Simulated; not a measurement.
# Sn8Au2Yb2, PBE: a self-consistent calculation at fixed positions

Program: an electronic-structure code (development build), plane waves with its own PAW datasets. The cell is a known structure type with other elements put in, then strained and with its atoms displaced. It was generated, and needn't be a real material.

## Input

Lengths are in Å, energies in eV and positions fractional. Keys for the starting density, mixing and convergence are left out.

```yaml
crystal:
  lattice:
    - [4.556453, 0.000261, -0.003402]
    - [2.277741, -8.535996, -0.011968]
    - [0.005752, -0.009326, -7.736534]
  atoms:
    - { symbol: Sn, position: [0.424413, 0.02979, 0.973431] }
    - { symbol: Sn, position: [0.506398, 0.983778, 0.544126] }
    - { symbol: Au, position: [0.745649, 0.470998, 0.737023] }
    - { symbol: Au, position: [0.150272, 0.577834, 0.240979] }
    - { symbol: Sn, position: [0.269916, 0.411995, 0.921198] }
    - { symbol: Sn, position: [0.753894, 0.632138, 0.466084] }
    - { symbol: Sn, position: [0.686927, 0.625833, 0.065684] }
    - { symbol: Sn, position: [0.335516, 0.383518, 0.519552] }
    - { symbol: Yb, position: [0.183046, 0.741989, 0.743258] }
    - { symbol: Yb, position: [0.881504, 0.265923, 0.276272] }
    - { symbol: Sn, position: [0.937465, 0.096817, 0.771781] }
    - { symbol: Sn, position: [0.047138, 0.887953, 0.250835] }
kpoints:
  mp_grid: { grid: [4, 2, 3], shift: [0.0, 0.5, 0.0] }
magnetization:
  spin_polarized: false
scf:
  occupations: { method: fermi_dirac, width: 0.0235 }
  lower_state_search: "off"
hamiltonian:
  pseudopotentials: { kind: paw }
  xc: pbe
basis:
  ecutwfc: 420
```

## Result

- Free energy: -102082.2011 eV per cell, -8506.8501 eV per atom (its zero depends on the PAW datasets)
- Energy extrapolated to zero smearing: -102082.1926 eV per cell
- Valence electrons: 198
- k-points at the start of the run: 12
- Spin: not polarised

Electrons near each atom are the smooth valence density's integral over a sphere (radii in Å: Sn 1.40, Au 1.40, Yb 1.40). The spheres may overlap, only waves up to 11 Å⁻¹ are summed, and the values aren't ionic charges.

| Atom | Electrons |
|---|---|
| Sn 1 | 12.26 |
| Sn 2 | 12.21 |
| Au 3 | 18.07 |
| Au 4 | 18.23 |
| Sn 5 | 12.34 |
| Sn 6 | 12.53 |
| Sn 7 | 12.41 |
| Sn 8 | 12.35 |
| Yb 9 | 22.08 |
| Yb 10 | 22.00 |
| Sn 11 | 12.32 |
| Sn 12 | 12.20 |

Long-wave Fourier components of the smooth valence density, as its integral over the cell times exp(-iG·r), in electrons:

| h k l | d, Å | Re | Im |
|---|---|---|---|
| 0 1 0 | 8.536 | -29.0 | 8.40 |
| 0 0 1 | 7.737 | -5.29 | 5.57 |
| 0 1 1 | 5.739 | -5.37 | 4.79 |
| 0 1 -1 | 5.726 | 10.1 | -3.74 |
| 1 0 0 | 4.402 | 20.0 | -4.48 |
| 1 1 0 | 4.402 | 11.2 | -5.05 |
| 0 2 0 | 4.268 | 13.7 | -7.38 |
| 0 0 2 | 3.868 | -35.1 | 4.10 |
| 1 1 1 | 3.830 | 1.16 | 5.41 |
| 1 0 1 | 3.828 | 9.59 | -27.6 |
| 1 0 -1 | 3.825 | -9.38 | 9.77 |
| 1 1 -1 | 3.823 | -0.07 | -9.74 |
| 0 2 1 | 3.741 | 3.43 | 3.18 |
| 0 2 -1 | 3.733 | 10.3 | -22.3 |

This state isn't known to be the ground state.
